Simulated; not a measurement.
# Y3Ag3Mg3, a composed functional: a self-consistent calculation at fixed positions

Program: an electronic-structure code (development build), plane waves with its own PAW datasets. The cell is a known structure type with other elements put in, at an estimated volume, with no exact symmetry. It was generated, and needn't be a real material.

## Input

Lengths are in Å, energies in eV and positions fractional. Keys for the starting density, mixing and convergence are left out.

```yaml
crystal:
  lattice:
    - [3.88172446, 6.69692454, -0.04778032]
    - [-3.81413798, 6.65790308, -0.01561318]
    - [-0.01737475, -0.01976917, 4.17168561]
  atoms:
    - { symbol: "Y", position: [0.586184, 0.413738, 0.543906] }
    - { symbol: "Y", position: [0.428704, 0.991206, 0.463118] }
    - { symbol: "Y", position: [0.985991, 0.57902, 0.466892] }
    - { symbol: Ag, position: [0.331873, 0.321261, 0.87798] }
    - { symbol: Ag, position: [0.688631, 0.667214, 0.029052] }
    - { symbol: Ag, position: [0.01657, 0.99792, 0.470489] }
    - { symbol: Mg, position: [0.214285, 0.770659, 0.977137] }
    - { symbol: Mg, position: [0.759152, 0.014206, 0.050452] }
    - { symbol: Mg, position: [0.029729, 0.226583, 0.004717] }
kpoints:
  mp_grid: { grid: [3, 3, 4], shift: [0.0, 0.0, 0.0] }
magnetization:
  spin_polarized: false
scf:
  occupations: { method: fermi_dirac, width: 0.0301 }
  lower_state_search: "off"
hamiltonian:
  pseudopotentials: { kind: paw }
  xc:
    exchange: { pbe: { weight: 1.0, kappa: 0.588, mu: 0.2002 } }
    correlation: { pbe: { weight: 1.0, beta: 0.0578 } }
basis:
  ecutwfc: 420
```

## Result

- Free energy: -39993.1722 eV per cell, -4443.6858 eV per atom (its zero depends on the PAW datasets)
- Energy extrapolated to zero smearing: -39993.1645 eV per cell
- Valence electrons: 120
- k-points at the start of the run: 19
- Spin: not polarised

Electrons near each atom are the smooth valence density's integral over a sphere (radii in Å: Y 1.40, Ag 1.40, Mg 1.40). The spheres may overlap, only waves up to 11 Å⁻¹ are summed, and the values aren't ionic charges.

| Atom | Electrons |
|---|---|
| Y 1 | 8.77 |
| Y 2 | 8.81 |
| Y 3 | 8.82 |
| Ag 4 | 18.19 |
| Ag 5 | 18.17 |
| Ag 6 | 18.22 |
| Mg 7 | 9.01 |
| Mg 8 | 9.02 |
| Mg 9 | 9.04 |

Long-wave Fourier components of the smooth valence density, as its integral over the cell times exp(-iG·r), in electrons:

| h k l | d, Å | Re | Im |
|---|---|---|---|
| 1 0 0 | 6.697 | 6.75 | -0.76 |
| 1 1 0 | 6.677 | -0.59 | -1.00 |
| 0 1 0 | 6.639 | 6.09 | -1.01 |
| 0 0 1 | 4.171 | 14.1 | 2.22 |
| 2 1 0 | 3.870 | 28.0 | -8.18 |
| 1 -1 0 | 3.848 | 30.1 | -4.17 |
| 1 2 0 | 3.836 | 30.7 | 1.62 |
| 1 0 -1 | 3.560 | -22.6 | 10.9 |
| 1 1 -1 | 3.553 | -6.48 | 1.19 |
| 0 1 1 | 3.536 | -0.24 | -7.71 |
| 0 1 -1 | 3.528 | -22.4 | 11.4 |
| 1 1 1 | 3.523 | -23.3 | -2.34 |
| 1 0 1 | 3.522 | 2.83 | -5.03 |
| 2 0 0 | 3.348 | 1.45 | -5.30 |

This state isn't known to be the ground state.
